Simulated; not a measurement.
# In3Yb, PBE: a self-consistent calculation at fixed positions

Program: an electronic-structure code (development build), plane waves with its own PAW datasets. The cell is a known structure type with other elements put in, at an estimated volume. It was generated, and needn't be a real material.

## Input

Lengths are in Å, energies in eV and positions fractional. Keys for the starting density, mixing and convergence are left out.

```yaml
crystal:
  lattice:
    - [4.480112, 0.0, 0.0]
    - [0.0, 4.480112, 0.0]
    - [0.0, 0.0, 4.480112]
  atoms:
    - { symbol: In, position: [0.0, 0.5, 0.5] }
    - { symbol: In, position: [0.5, 0.0, 0.5] }
    - { symbol: In, position: [0.5, 0.5, 0.0] }
    - { symbol: Yb, position: [0.0, 0.0, 0.0] }
kpoints:
  mp_grid: { grid: [4, 4, 4], shift: [0.5, 0.5, 0.5] }
magnetization:
  spin_polarized: false
scf:
  occupations: { method: fermi_dirac }
  lower_state_search: "off"
hamiltonian:
  pseudopotentials: { kind: paw }
  xc: pbe
basis:
  ecutwfc: 420
```

## Result

- Free energy: -30589.7722 eV per cell, -7647.4430 eV per atom (its zero depends on the PAW datasets)
- Energy extrapolated to zero smearing: -30589.7218 eV per cell
- Valence electrons: 63
- k-points at the start of the run: 4
- Spin: not polarised

Electrons near each atom are the smooth valence density's integral over a sphere (radii in Å: In 1.40, Yb 1.40). The spheres may overlap, only waves up to 11 Å⁻¹ are summed, and the values aren't ionic charges.

| Atom | Electrons |
|---|---|
| In 1 | 11.55 |
| In 2 | 11.55 |
| In 3 | 11.55 |
| Yb 4 | 22.17 |

Long-wave Fourier components of the smooth valence density, as its integral over the cell times exp(-iG·r), in electrons:

| h k l | d, Å | Re | Im |
|---|---|---|---|
| 0 0 1 | 4.480 | 9.90 | 0.00 |
| 0 1 0 | 4.480 | 9.90 | 0.00 |
| 1 0 0 | 4.480 | 9.90 | 0.00 |
| 0 1 1 | 3.168 | 8.98 | 0.00 |
| 0 1 -1 | 3.168 | 8.98 | 0.00 |
| 1 0 1 | 3.168 | 8.98 | 0.00 |
| 1 0 -1 | 3.168 | 8.98 | 0.00 |
| 1 1 0 | 3.168 | 8.98 | 0.00 |
| 1 -1 0 | 3.168 | 8.98 | 0.00 |
| 1 1 1 | 2.587 | 34.4 | 0.00 |
| 1 1 -1 | 2.587 | 34.4 | 0.00 |
| 1 -1 1 | 2.587 | 34.4 | 0.00 |
| 1 -1 -1 | 2.587 | 34.4 | 0.00 |
| 0 0 2 | 2.240 | 29.8 | 0.00 |

This state isn't known to be the ground state.
